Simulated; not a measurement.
# Cl4Ni, PBE: a self-consistent calculation at fixed positions

Program: an electronic-structure code (development build), plane waves with its own PAW datasets. The cell is a known structure type with other elements put in, at an estimated volume. It was generated, and needn't be a real material.

## Input

Lengths are in Å, energies in eV and positions fractional. Keys for the starting density, mixing and convergence are left out.

```yaml
crystal:
  lattice:
    - [3.968377, 4.167071, 0.0]
    - [3.968377, -4.167071, 0.0]
    - [0.0, 0.0, -3.563481]
  atoms:
    - { symbol: Cl, position: [0.1894, 0.8106, 0.5] }
    - { symbol: Cl, position: [0.8106, 0.1894, 0.5] }
    - { symbol: Ni, position: [0.0, 0.0, 0.0] }
    - { symbol: Cl, position: [0.2852, 0.2852, 0.0] }
    - { symbol: Cl, position: [0.7148, 0.7148, 0.0] }
kpoints:
  mp_grid: { grid: [3, 3, 5], shift: [0.0, 0.0, 0.0] }
magnetization:
  spin_polarized: false
scf:
  occupations: { method: fermi_dirac }
  lower_state_search: "off"
hamiltonian:
  pseudopotentials: { kind: paw }
  xc: pbe
basis:
  ecutwfc: 420
```

## Result

- Free energy: -10158.9081 eV per cell, -2031.7816 eV per atom (its zero depends on the PAW datasets)
- Energy extrapolated to zero smearing: -10158.8168 eV per cell
- Valence electrons: 46
- k-points at the start of the run: 12
- Spin: not polarised

Electrons near each atom are the smooth valence density's integral over a sphere (radii in Å: Cl 1.28, Ni 1.38). The spheres may overlap, only waves up to 11 Å⁻¹ are summed, and the values aren't ionic charges.

| Atom | Electrons |
|---|---|
| Cl 1 | 6.07 |
| Cl 2 | 6.07 |
| Ni 3 | 17.54 |
| Cl 4 | 6.07 |
| Cl 5 | 6.07 |

Long-wave Fourier components of the smooth valence density, as its integral over the cell times exp(-iG·r), in electrons:

| h k l | d, Å | Re | Im |
|---|---|---|---|
| 0 1 0 | 5.747 | 18.0 | 0.00 |
| 1 0 0 | 5.747 | 18.0 | 0.00 |
| 1 -1 0 | 4.167 | 17.9 | 0.00 |
| 1 1 0 | 3.968 | 15.4 | 0.00 |
| 0 0 1 | 3.563 | 14.3 | 0.00 |
| 0 1 1 | 3.029 | 9.40 | 0.00 |
| 0 1 -1 | 3.029 | 9.40 | 0.00 |
| 1 0 1 | 3.029 | 9.40 | 0.00 |
| 1 0 -1 | 3.029 | 9.40 | 0.00 |
| 0 2 0 | 2.874 | 2.72 | 0.00 |
| 2 0 0 | 2.874 | 2.72 | 0.00 |
| 1 -1 1 | 2.708 | 22.8 | 0.00 |
| 1 -1 -1 | 2.708 | 22.8 | 0.00 |
| 1 1 1 | 2.651 | 1.84 | 0.00 |

This state isn't known to be the ground state.
